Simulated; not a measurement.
# SmO6MoBa2, a composed functional: a self-consistent calculation at fixed positions

Program: an electronic-structure code (development build), plane waves with its own PAW datasets. The cell is a slab in vacuum. It was generated, and needn't be a real material.

## Input

Lengths are in Å, energies in eV and positions fractional. Keys for the starting density, mixing and convergence are left out.

```yaml
crystal:
  lattice:
    - [6.100715, 0.0, 0.0]
    - [-0.058262, 6.192281, 0.0]
    - [0.0, 0.0, 15.503054]
  atoms:
    - { symbol: Sm, position: [0.626405, 0.6297, 0.068499], spin: 5.0 }
    - { symbol: O, position: [0.627409, 0.627312, 0.211673], spin: 0.0 }
    - { symbol: O, position: [0.133135, 0.145353, 0.190729], spin: 0.0 }
    - { symbol: Mo, position: [0.121853, 0.11008, 0.067382], spin: 2.0 }
    - { symbol: Ba, position: [0.125885, 0.620004, 0.206335], spin: 0.0 }
    - { symbol: Ba, position: [0.639664, 0.129791, 0.205363], spin: 0.0 }
    - { symbol: O, position: [0.356951, 0.357277, 0.073552], spin: 0.0 }
    - { symbol: O, position: [0.348811, 0.886737, 0.061619], spin: 0.0 }
    - { symbol: O, position: [0.882568, 0.881186, 0.068009], spin: 0.0 }
    - { symbol: O, position: [0.885513, 0.357013, 0.06419], spin: 0.0 }
kpoints:
  mp_grid: { grid: [3, 3, 1], shift: [0.5, 0.5, 0.0] }
magnetization:
  spin_polarized: true
scf:
  occupations: { method: fermi_dirac }
hamiltonian:
  pseudopotentials: { kind: paw }
  xc:
    exchange: { pbe: { weight: 1.0, kappa: 0.925, mu: 0.2284 } }
    correlation: pbe
basis:
  ecutwfc: 420
```

## Result

- Free energy: -28561.7019 eV per cell, -2856.1702 eV per atom (its zero depends on the PAW datasets)
- Energy extrapolated to zero smearing: -28561.5731 eV per cell
- Valence electrons: 86
- k-points at the start of the run: 5
- Spin: collinear
- Total spin moment of the cell: about 6.0 μB

Electrons near each atom are the smooth valence density's integral over a sphere (radii in Å: Sm 1.40, O 0.95, Mo 1.40, Ba 1.40). The spheres may overlap, only waves up to 11 Å⁻¹ are summed, and the values aren't ionic charges. The spin moments are the program's own, from other spheres that don't overlap.

| Atom | Electrons | Spin moment, μB |
|---|---|---|
| Sm 1 | 13.87 | 4.97 |
| O 2 | 5.54 | -0.03 |
| O 3 | 5.61 | 0.03 |
| Mo 4 | 12.81 | 0.42 |
| Ba 5 | 7.30 | 0.01 |
| Ba 6 | 7.30 | 0.01 |
| O 7 | 5.58 | -0.03 |
| O 8 | 5.62 | -0.03 |
| O 9 | 5.64 | -0.02 |
| O 10 | 5.58 | -0.04 |

Long-wave Fourier components of the smooth valence density, as its integral over the cell times exp(-iG·r), in electrons:

| h k l | d, Å | Re | Im |
|---|---|---|---|
| 0 0 1 | 15.503 | 57.4 | -51.4 |
| 0 0 2 | 7.752 | 9.76 | -53.2 |
| 0 1 0 | 6.192 | 0.23 | 0.24 |
| 1 0 0 | 6.100 | 0.90 | 0.32 |
| 0 1 1 | 5.750 | 1.27 | 0.80 |
| 0 1 -1 | 5.750 | 1.59 | -0.78 |
| 1 0 1 | 5.677 | 1.77 | -0.69 |
| 1 0 -1 | 5.677 | 0.77 | -0.34 |
| 0 0 3 | 5.168 | -5.15 | -28.1 |
| 0 1 2 | 4.838 | 1.44 | -0.44 |
| 0 1 -2 | 4.838 | 3.32 | 1.42 |
| 1 0 2 | 4.794 | 0.31 | -2.20 |
| 1 0 -2 | 4.794 | 1.90 | 0.34 |
| 1 -1 0 | 4.366 | 21.2 | 0.13 |

This state isn't known to be the ground state. An open f shell has many self-consistent states, and a run often ends in a higher one.
